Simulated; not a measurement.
# PrAg, PBE: a self-consistent calculation at fixed positions

Program: an electronic-structure code (development build), plane waves with its own PAW datasets. The cell matches entry 1509512 of the Crystallography Open Database, at 1.023 times its volume per atom.

## Input

Lengths are in Å, energies in eV and positions fractional. Keys for the starting density, mixing and convergence are left out.

```yaml
crystal:
  lattice:
    - [3.763144, 0.0, 0.0]
    - [0.0, 3.763144, 0.0]
    - [0.0, 0.0, 3.763144]
  atoms:
    - { symbol: Pr, position: [0.5, 0.5, 0.5] }
    - { symbol: Ag, position: [0.0, 0.0, 0.0] }
kpoints:
  mp_grid: { grid: [5, 5, 5], shift: [0.0, 0.0, 0.0] }
magnetization:
  spin_polarized: false
scf:
  occupations: { method: fermi_dirac }
  lower_state_search: "off"
hamiltonian:
  pseudopotentials: { kind: paw }
  xc: pbe
basis:
  ecutwfc: 420
```

## Result

- Free energy: -14524.9269 eV per cell, -7262.4635 eV per atom (its zero depends on the PAW datasets)
- Energy extrapolated to zero smearing: -14524.6753 eV per cell
- Valence electrons: 32
- k-points at the start of the run: 10
- Spin: not polarised

Electrons near each atom are the smooth valence density's integral over a sphere (radii in Å: Pr 1.40, Ag 1.40). The spheres may overlap, only waves up to 11 Å⁻¹ are summed, and the values aren't ionic charges.

| Atom | Electrons |
|---|---|
| Pr 1 | 10.38 |
| Ag 2 | 18.09 |

Long-wave Fourier components of the smooth valence density, as its integral over the cell times exp(-iG·r), in electrons:

| h k l | d, Å | Re | Im |
|---|---|---|---|
| 0 0 1 | 3.763 | 7.24 | 0.00 |
| 0 1 0 | 3.763 | 7.24 | 0.00 |
| 1 0 0 | 3.763 | 7.24 | 0.00 |
| 0 1 1 | 2.661 | 16.1 | 0.00 |
| 0 1 -1 | 2.661 | 16.1 | 0.00 |
| 1 0 1 | 2.661 | 16.1 | 0.00 |
| 1 0 -1 | 2.661 | 16.1 | 0.00 |
| 1 1 0 | 2.661 | 16.1 | 0.00 |
| 1 -1 0 | 2.661 | 16.1 | 0.00 |
| 1 1 1 | 2.173 | 6.02 | 0.00 |
| 1 1 -1 | 2.173 | 6.02 | 0.00 |
| 1 -1 1 | 2.173 | 6.02 | 0.00 |
| 1 -1 -1 | 2.173 | 6.02 | 0.00 |
| 0 0 2 | 1.882 | 9.60 | 0.00 |

This state isn't known to be the ground state.
